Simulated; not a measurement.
# Ni2S2TlZr2Au4, r2SCAN: a self-consistent calculation at fixed positions

Program: an electronic-structure code (development build), plane waves with its own PAW datasets. The cell is a stack of two films. It was generated, and needn't be a real material.

## Input

Lengths are in Å, energies in eV and positions fractional. Keys for the starting density, mixing and convergence are left out.

```yaml
crystal:
  lattice:
    - [3.756236, -0.020135, -0.082957]
    - [1.841067, 6.834278, 0.061541]
    - [-0.199898, 0.134904, 9.166729]
  atoms:
    - { symbol: Ni, position: [0.022176, 0.956517, 0.338428] }
    - { symbol: Ni, position: [0.446958, 0.976919, 0.115123] }
    - { symbol: S, position: [0.375164, 0.140292, 0.377637] }
    - { symbol: S, position: [0.012295, 0.836349, 0.058447] }
    - { symbol: Tl, position: [0.711888, 0.467626, 0.232761] }
    - { symbol: Zr, position: [0.757208, 0.701203, 0.559985] }
    - { symbol: Zr, position: [0.02114, 0.294245, 0.812781] }
    - { symbol: Au, position: [0.092432, 0.054902, 0.595008] }
    - { symbol: Au, position: [0.294128, 0.62659, 0.851047] }
    - { symbol: Au, position: [0.39229, 0.409057, 0.604674] }
    - { symbol: Au, position: [0.553577, 0.009096, 0.831737] }
kpoints:
  mp_grid: { grid: [5, 3, 2], shift: [0.0, 0.0, 0.5] }
magnetization:
  spin_polarized: false
scf:
  occupations: { method: cold, width: 0.0125 }
  lower_state_search: "off"
hamiltonian:
  pseudopotentials: { kind: paw }
  xc: r2scan
basis:
  ecutwfc: 500
```

## Result

- Free energy: -86004.0638 eV per cell, -7818.5513 eV per atom (its zero depends on the PAW datasets)
- Energy extrapolated to zero smearing: -86004.0638 eV per cell
- Valence electrons: 161
- k-points at the start of the run: 15
- Spin: not polarised

Electrons near each atom are the smooth valence density's integral over a sphere (radii in Å: Ni 1.38, S 1.32, Tl 1.40, Zr 1.40, Au 1.40). The spheres may overlap, only waves up to 11 Å⁻¹ are summed, and the values aren't ionic charges.

| Atom | Electrons |
|---|---|
| Ni 1 | 17.71 |
| Ni 2 | 17.70 |
| S 3 | 5.45 |
| S 4 | 5.44 |
| Tl 5 | 11.14 |
| Zr 6 | 9.75 |
| Zr 7 | 10.10 |
| Au 8 | 18.07 |
| Au 9 | 17.86 |
| Au 10 | 18.06 |
| Au 11 | 18.03 |

Long-wave Fourier components of the smooth valence density, as its integral over the cell times exp(-iG·r), in electrons:

| h k l | d, Å | Re | Im |
|---|---|---|---|
| 0 0 1 | 9.157 | -9.21 | 21.3 |
| 0 1 0 | 6.842 | 28.9 | 1.27 |
| 0 1 1 | 5.560 | 11.0 | -3.25 |
| 0 1 -1 | 5.405 | -3.24 | 26.8 |
| 0 0 2 | 4.579 | -14.0 | -3.35 |
| 0 1 2 | 3.858 | -5.14 | 9.40 |
| 0 1 -2 | 3.754 | 9.96 | 3.47 |
| 1 0 0 | 3.629 | -8.72 | -20.0 |
| 1 1 0 | 3.611 | 5.94 | -3.74 |
| 1 0 -1 | 3.433 | -35.3 | 8.50 |
| 0 2 0 | 3.421 | 48.3 | 2.99 |
| 1 1 -1 | 3.399 | -3.40 | 4.32 |
| 1 1 1 | 3.320 | -30.0 | -5.03 |
| 1 0 1 | 3.317 | -5.75 | -7.90 |

This state isn't known to be the ground state.
